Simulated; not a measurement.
# Si4Nb4Ir4, r2SCAN: a self-consistent calculation at fixed positions

Program: an electronic-structure code (development build), plane waves with its own PAW datasets. The cell matches entry 7222610 of the Crystallography Open Database, at 1.005 times its volume per atom.

## Input

Lengths are in Å, energies in eV and positions fractional. Keys for the starting density, mixing and convergence are left out.

```yaml
crystal:
  lattice:
    - [6.423427, 0.0, 0.0]
    - [0.0, 3.801148, 0.0]
    - [0.0, 0.0, 7.289173]
  atoms:
    - { symbol: Si, position: [0.7296, 0.25, 0.3745] }
    - { symbol: Si, position: [0.7704, 0.75, 0.8745] }
    - { symbol: Si, position: [0.2296, 0.25, 0.1255] }
    - { symbol: Si, position: [0.2704, 0.75, 0.6255] }
    - { symbol: Nb, position: [0.976, 0.25, 0.6723] }
    - { symbol: Nb, position: [0.524, 0.75, 0.1723] }
    - { symbol: Nb, position: [0.476, 0.25, 0.8277] }
    - { symbol: Nb, position: [0.024, 0.75, 0.3277] }
    - { symbol: Ir, position: [0.35432, 0.25, 0.43691] }
    - { symbol: Ir, position: [0.14568, 0.75, 0.93691] }
    - { symbol: Ir, position: [0.85432, 0.25, 0.06309] }
    - { symbol: Ir, position: [0.64568, 0.75, 0.56309] }
kpoints:
  mp_grid: { grid: [3, 5, 3], shift: [0.0, 0.0, 0.5] }
magnetization:
  spin_polarized: false
scf:
  occupations: { method: fermi_dirac }
  lower_state_search: "off"
hamiltonian:
  pseudopotentials: { kind: paw }
  xc: r2scan
basis:
  ecutwfc: 500
```

## Result

- Free energy: -68616.9372 eV per cell, -5718.0781 eV per atom (its zero depends on the PAW datasets)
- Energy extrapolated to zero smearing: -68616.8822 eV per cell
- Valence electrons: 136
- k-points at the start of the run: 12
- Spin: not polarised

Electrons near each atom are the smooth valence density's integral over a sphere (radii in Å: Si 1.40, Nb 1.40, Ir 1.40). The spheres may overlap, only waves up to 11 Å⁻¹ are summed, and the values aren't ionic charges.

| Atom | Electrons |
|---|---|
| Si 1 | 4.22 |
| Si 2 | 4.22 |
| Si 3 | 4.22 |
| Si 4 | 4.22 |
| Nb 5 | 11.32 |
| Nb 6 | 11.32 |
| Nb 7 | 11.32 |
| Nb 8 | 11.32 |
| Ir 9 | 16.40 |
| Ir 10 | 16.40 |
| Ir 11 | 16.40 |
| Ir 12 | 16.40 |

Long-wave Fourier components of the smooth valence density, as its integral over the cell times exp(-iG·r), in electrons:

| h k l | d, Å | Re | Im |
|---|---|---|---|
| 1 0 1 | 4.819 | 13.3 | 0.00 |
| 1 0 -1 | 4.819 | 13.3 | 0.00 |
| 0 0 2 | 3.645 | 14.8 | 0.00 |
| 0 1 1 | 3.370 | 5.59 | 0.00 |
| 0 1 -1 | 3.370 | -5.59 | 0.00 |
| 2 0 0 | 3.212 | 11.6 | 0.00 |
| 1 0 2 | 3.170 | 22.3 | 0.00 |
| 1 0 -2 | 3.170 | -22.3 | 0.00 |
| 1 1 1 | 2.985 | 24.2 | 0.00 |
| 1 1 -1 | 2.985 | 24.2 | 0.00 |
| 1 -1 1 | 2.985 | -24.2 | 0.00 |
| 1 -1 -1 | 2.985 | -24.2 | 0.00 |
| 2 0 1 | 2.939 | 6.97 | 0.00 |
| 2 0 -1 | 2.939 | -6.97 | 0.00 |

This state isn't known to be the ground state.
